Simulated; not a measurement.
# PdPtF6, a composed functional: a self-consistent calculation at fixed positions

Program: an electronic-structure code (development build), plane waves with its own PAW datasets. The cell is strained, with displaced atoms. It was generated, and needn't be a real material.

## Input

Lengths are in Å, energies in eV and positions fractional. Keys for the starting density, mixing and convergence are left out.

```yaml
crystal:
  lattice:
    - [5.030194, -0.006405, 0.031364]
    - [-2.520644, 4.39278, 0.006871]
    - [0.033406, -2.901715, 4.787219]
  atoms:
    - { symbol: Pd, position: [0.008914, 0.982355, 0.993266] }
    - { symbol: Pt, position: [0.499869, 0.971147, 0.501247] }
    - { symbol: F, position: [0.236738, 0.148221, 0.744088] }
    - { symbol: F, position: [0.562696, 0.828299, 0.750455] }
    - { symbol: F, position: [0.881766, 0.447386, 0.725582] }
    - { symbol: F, position: [0.721756, 0.851648, 0.282196] }
    - { symbol: F, position: [0.416911, 0.171423, 0.254628] }
    - { symbol: F, position: [0.108062, 0.552497, 0.292782] }
kpoints:
  mp_grid: { grid: [3, 3, 2], shift: [0, 0, 0] }
magnetization:
  spin_polarized: false
scf:
  occupations: { method: cold, width: 0.0343 }
hamiltonian:
  pseudopotentials: { kind: paw }
  xc: { exchange: pbe, correlation: pbe, exx: { coeff: 0.108 } }
basis:
  ecutwfc: 420
```

## Result

The hybrid ran on the mesh above. Its free energy and density were then corrected to a 4×5×4 mesh, by adding the change that a PBE run showed between the two meshes.

- Free energy: -24337.7495 eV per cell, -3042.2187 eV per atom (its zero depends on the PAW datasets)
- Valence electrons: 78
- k-points at the start of the run: 10
- Spin: not polarised

Electrons near each atom are the smooth valence density's integral over a sphere (radii in Å: Pd 1.40, Pt 1.40, F 0.96). The spheres may overlap, only waves up to 11 Å⁻¹ are summed, and the values aren't ionic charges.

| Atom | Electrons |
|---|---|
| Pd 1 | 17.03 |
| Pt 2 | 17.76 |
| F 3 | 6.68 |
| F 4 | 6.69 |
| F 5 | 6.74 |
| F 6 | 6.84 |
| F 7 | 6.65 |
| F 8 | 6.78 |

Long-wave Fourier components of the smooth valence density, as the integral over the cell of the density times exp(-iG·r), in electrons:

| h k l | d, Å | Re | Im |
|---|---|---|---|
| 0 0 1 | 4.802 | -3.81 | 1.03 |
| 1 0 0 | 4.191 | -1.51 | -1.31 |
| 0 1 -1 | 4.187 | -0.48 | -2.34 |
| 1 -1 0 | 4.175 | -1.79 | 0.88 |
| 0 1 0 | 3.765 | 26.7 | 3.65 |
| 1 -1 1 | 3.745 | 26.5 | -4.41 |
| 1 0 -1 | 3.704 | 25.0 | -2.74 |
| 1 0 1 | 2.798 | 18.3 | 0.27 |
| 1 -1 -1 | 2.771 | 21.4 | -4.81 |
| 0 1 -2 | 2.770 | 21.7 | 2.58 |
| 1 -2 1 | 2.532 | 6.92 | -5.86 |
| 1 1 -1 | 2.526 | 1.67 | -0.25 |
| 2 -1 0 | 2.515 | 3.72 | -6.26 |
| 0 1 1 | 2.420 | 4.40 | -0.79 |

This state isn't known to be the ground state.
